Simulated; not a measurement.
# BaCu6S8, r2SCAN +U: a self-consistent calculation at fixed positions

Program: an electronic-structure code (development build), plane waves with its own PAW datasets. The cell is a known structure type with other elements put in, at an estimated volume. It was generated, and needn't be a real material.

## Input

Lengths are in Å, energies in eV and positions fractional. Keys for the starting density, mixing and convergence are left out.

```yaml
crystal:
  lattice:
    - [6.58314991, 0.0, 0.0]
    - [0.16520993, 6.58107842, 0.0]
    - [0.16520993, 0.16110832, 6.57910682]
  atoms:
    - { symbol: Ba, position: [0.0, 0.0, 0.0] }
    - { symbol: Cu, position: [0.23479, 0.56589, 0.41741] }
    - { symbol: Cu, position: [0.41741, 0.23479, 0.56589] }
    - { symbol: Cu, position: [0.56589, 0.41741, 0.23479] }
    - { symbol: Cu, position: [0.76521, 0.43411, 0.58259] }
    - { symbol: Cu, position: [0.58259, 0.76521, 0.43411] }
    - { symbol: Cu, position: [0.43411, 0.58259, 0.76521] }
    - { symbol: S, position: [0.1233, 0.3907, 0.7365] }
    - { symbol: S, position: [0.7365, 0.1233, 0.3907] }
    - { symbol: S, position: [0.3907, 0.7365, 0.1233] }
    - { symbol: S, position: [0.8767, 0.6093, 0.2635] }
    - { symbol: S, position: [0.2635, 0.8767, 0.6093] }
    - { symbol: S, position: [0.6093, 0.2635, 0.8767] }
    - { symbol: S, position: [0.2512, 0.2512, 0.2512] }
    - { symbol: S, position: [0.7488, 0.7488, 0.7488] }
kpoints:
  mp_grid: { grid: [3, 3, 3], shift: [0.5, 0.5, 0.5] }
magnetization:
  spin_polarized: false
scf:
  occupations: { method: cold, width: 0.1124 }
  lower_state_search: "off"
hamiltonian:
  pseudopotentials: { kind: paw }
  xc: r2scan
  hubbard:
    projectors: all-electron-ortho-atomic
    sites: [{ species: Cu, l: d, u: 2.98, j: 0.57 }]
basis:
  ecutwfc: 500
```

## Result

- Free energy: -52999.5268 eV per cell, -3533.3018 eV per atom (its zero depends on the PAW datasets)
- Energy extrapolated to zero smearing: -52999.5285 eV per cell
- Valence electrons: 172
- k-points at the start of the run: 6
- Spin: not polarised

Electrons near each atom are the smooth valence density's integral over a sphere (radii in Å: Ba 1.40, Cu 1.40, S 1.32). The spheres may overlap, only waves up to 11 Å⁻¹ are summed, and the values aren't ionic charges.

| Atom | Electrons |
|---|---|
| Ba 1 | 7.39 |
| Cu 2 | 18.65 |
| Cu 3 | 18.65 |
| Cu 4 | 18.65 |
| Cu 5 | 18.65 |
| Cu 6 | 18.65 |
| Cu 7 | 18.65 |
| S 8 | 5.24 |
| S 9 | 5.24 |
| S 10 | 5.24 |
| S 11 | 5.24 |
| S 12 | 5.24 |
| S 13 | 5.24 |
| S 14 | 5.24 |
| S 15 | 5.24 |

Eigenvalues of the Hubbard occupation matrices (for one spin):

- Cu 2 3d: 0.88 0.96 0.99 0.99 0.99
- Cu 3 3d: 0.88 0.96 0.99 0.99 0.99
- Cu 4 3d: 0.88 0.96 0.99 0.99 0.99
- Cu 5 3d: 0.88 0.96 0.99 0.99 0.99
- Cu 6 3d: 0.88 0.96 0.99 0.99 0.99
- Cu 7 3d: 0.88 0.96 0.99 0.99 0.99

Long-wave Fourier components of the smooth valence density, as its integral over the cell times exp(-iG·r), in electrons:

| h k l | d, Å | Re | Im |
|---|---|---|---|
| 0 1 0 | 6.579 | -53.9 | 0.00 |
| 0 0 1 | 6.579 | -53.9 | 0.00 |
| 1 0 0 | 6.579 | -53.9 | 0.00 |
| 0 1 1 | 4.710 | 24.9 | 0.00 |
| 1 0 1 | 4.710 | 24.9 | 0.00 |
| 1 1 0 | 4.710 | 24.9 | 0.00 |
| 0 1 -1 | 4.596 | 19.6 | 0.00 |
| 1 -1 0 | 4.596 | 19.6 | 0.00 |
| 1 0 -1 | 4.596 | 19.6 | 0.00 |
| 1 1 1 | 3.895 | 24.0 | 0.00 |
| 1 1 -1 | 3.768 | 9.35 | 0.00 |
| 1 -1 1 | 3.768 | 9.35 | 0.00 |
| 1 -1 -1 | 3.768 | 9.35 | 0.00 |
| 0 2 0 | 3.290 | -0.45 | 0.00 |

This state isn't known to be the ground state.
